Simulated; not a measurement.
# LuH2, PBE: a self-consistent calculation at fixed positions

Program: an electronic-structure code (development build), plane waves with its own PAW datasets. The cell is strained, with displaced atoms. It was generated, and needn't be a real material.

## Input

Lengths are in Å, energies in eV and positions fractional. Keys for the starting density, mixing and convergence are left out.

```yaml
crystal:
  lattice:
    - [0.063274, 2.598119, 2.567142]
    - [2.51517, 0.072436, 2.557979]
    - [2.543704, 2.61749, 0.043903]
  atoms:
    - { symbol: Lu, position: [0.934641, 0.087255, 0.909017] }
    - { symbol: H, position: [0.185121, 0.309452, 0.31003] }
    - { symbol: H, position: [0.718085, 0.699826, 0.759495] }
kpoints:
  mp_grid: { grid: [6, 6, 6], shift: [0.0, 0.5, 0.5] }
magnetization:
  spin_polarized: false
scf:
  occupations: { method: fermi_dirac }
  lower_state_search: "off"
hamiltonian:
  pseudopotentials: { kind: paw }
  xc: pbe
basis:
  ecutwfc: 420
```

## Result

- Free energy: -14765.0158 eV per cell, -4921.6719 eV per atom (its zero depends on the PAW datasets)
- Energy extrapolated to zero smearing: -14765.0026 eV per cell
- Valence electrons: 27
- k-points at the start of the run: 108
- Spin: not polarised

Electrons near each atom are the smooth valence density's integral over a sphere (radii in Å: Lu 1.40, H 0.66). The spheres may overlap, only waves up to 11 Å⁻¹ are summed, and the values aren't ionic charges.

| Atom | Electrons |
|---|---|
| Lu 1 | 23.08 |
| H 2 | 0.74 |
| H 3 | 0.74 |

Long-wave Fourier components of the smooth valence density, as its integral over the cell times exp(-iG·r), in electrons:

| h k l | d, Å | Re | Im |
|---|---|---|---|
| 1 1 1 | 2.997 | 16.2 | 7.27 |
| 0 0 1 | 2.930 | 14.0 | 9.18 |
| 1 0 0 | 2.899 | 15.6 | 6.75 |
| 0 1 0 | 2.886 | 13.8 | -8.70 |
| 1 0 1 | 2.570 | 7.32 | 12.9 |
| 1 1 0 | 2.540 | 14.1 | -2.48 |
| 0 1 1 | 2.496 | 14.2 | 0.64 |
| 2 1 1 | 1.825 | 8.34 | 8.83 |
| 1 1 2 | 1.824 | 6.83 | 9.48 |
| 1 2 1 | 1.792 | 11.7 | -1.23 |
| 0 1 -1 | 1.788 | 5.65 | -9.78 |
| 1 0 -1 | 1.769 | 11.5 | -1.34 |
| 1 -1 0 | 1.759 | 6.94 | 9.11 |
| 2 1 2 | 1.571 | 1.17 | 9.10 |

This state isn't known to be the ground state.
